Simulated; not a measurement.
# La6AgSb2, r2SCAN: a self-consistent calculation at fixed positions

Program: an electronic-structure code (development build), plane waves with its own PAW datasets. The cell is a known structure type with other elements put in, at an estimated volume. It was generated, and needn't be a real material.

## Input

Lengths are in Å, energies in eV and positions fractional. Keys for the starting density, mixing and convergence are left out.

```yaml
crystal:
  lattice:
    - [8.48408, 0.0, 0.0]
    - [-4.24204, 7.347434, 0.0]
    - [0.0, 0.0, 4.360597]
  atoms:
    - { symbol: La, position: [0.236, 0.0, 0.0] }
    - { symbol: La, position: [0.764, 0.764, 0.0] }
    - { symbol: La, position: [0.0, 0.236, 0.0] }
    - { symbol: La, position: [0.597, 0.0, 0.5] }
    - { symbol: La, position: [0.403, 0.403, 0.5] }
    - { symbol: La, position: [0.0, 0.597, 0.5] }
    - { symbol: Ag, position: [0.0, 0.0, 0.5] }
    - { symbol: Sb, position: [0.3333, 0.6667, 0.0] }
    - { symbol: Sb, position: [0.6667, 0.3333, 0.0] }
kpoints:
  mp_grid: { grid: [3, 3, 4], shift: [0.0, 0.0, 0.5] }
magnetization:
  spin_polarized: false
scf:
  occupations: { method: fermi_dirac, width: 0.0978 }
  lower_state_search: "off"
hamiltonian:
  pseudopotentials: { kind: paw }
  xc: r2scan
basis:
  ecutwfc: 500
```

## Result

- Free energy: -58196.2117 eV per cell, -6466.2457 eV per atom (its zero depends on the PAW datasets)
- Energy extrapolated to zero smearing: -58196.0369 eV per cell
- Valence electrons: 115
- k-points at the start of the run: 8
- Spin: not polarised

Electrons near each atom are the smooth valence density's integral over a sphere (radii in Å: La 1.40, Ag 1.40, Sb 1.40). The spheres may overlap, only waves up to 11 Å⁻¹ are summed, and the values aren't ionic charges.

| Atom | Electrons |
|---|---|
| La 1 | 8.34 |
| La 2 | 8.34 |
| La 3 | 8.34 |
| La 4 | 8.22 |
| La 5 | 8.22 |
| La 6 | 8.22 |
| Ag 7 | 18.39 |
| Sb 8 | 13.28 |
| Sb 9 | 13.28 |

Long-wave Fourier components of the smooth valence density, as its integral over the cell times exp(-iG·r), in electrons:

| h k l | d, Å | Re | Im |
|---|---|---|---|
| 0 1 0 | 7.347 | 8.97 | 0.00 |
| 1 0 0 | 7.347 | 8.97 | 0.00 |
| 1 -1 0 | 7.347 | 8.96 | 0.00 |
| 0 0 1 | 4.361 | 7.50 | 0.00 |
| 1 1 0 | 4.242 | 24.7 | 1.70 |
| 1 -2 0 | 4.242 | 24.7 | 1.70 |
| 2 -1 0 | 4.242 | 24.7 | -1.70 |
| 0 1 1 | 3.750 | -15.1 | 0.00 |
| 0 1 -1 | 3.750 | -15.1 | 0.00 |
| 1 0 1 | 3.750 | -15.1 | 0.00 |
| 1 0 -1 | 3.750 | -15.1 | 0.00 |
| 1 -1 1 | 3.750 | -15.1 | 0.00 |
| 1 -1 -1 | 3.750 | -15.1 | 0.00 |
| 0 2 0 | 3.674 | 7.75 | 0.00 |

This state isn't known to be the ground state.
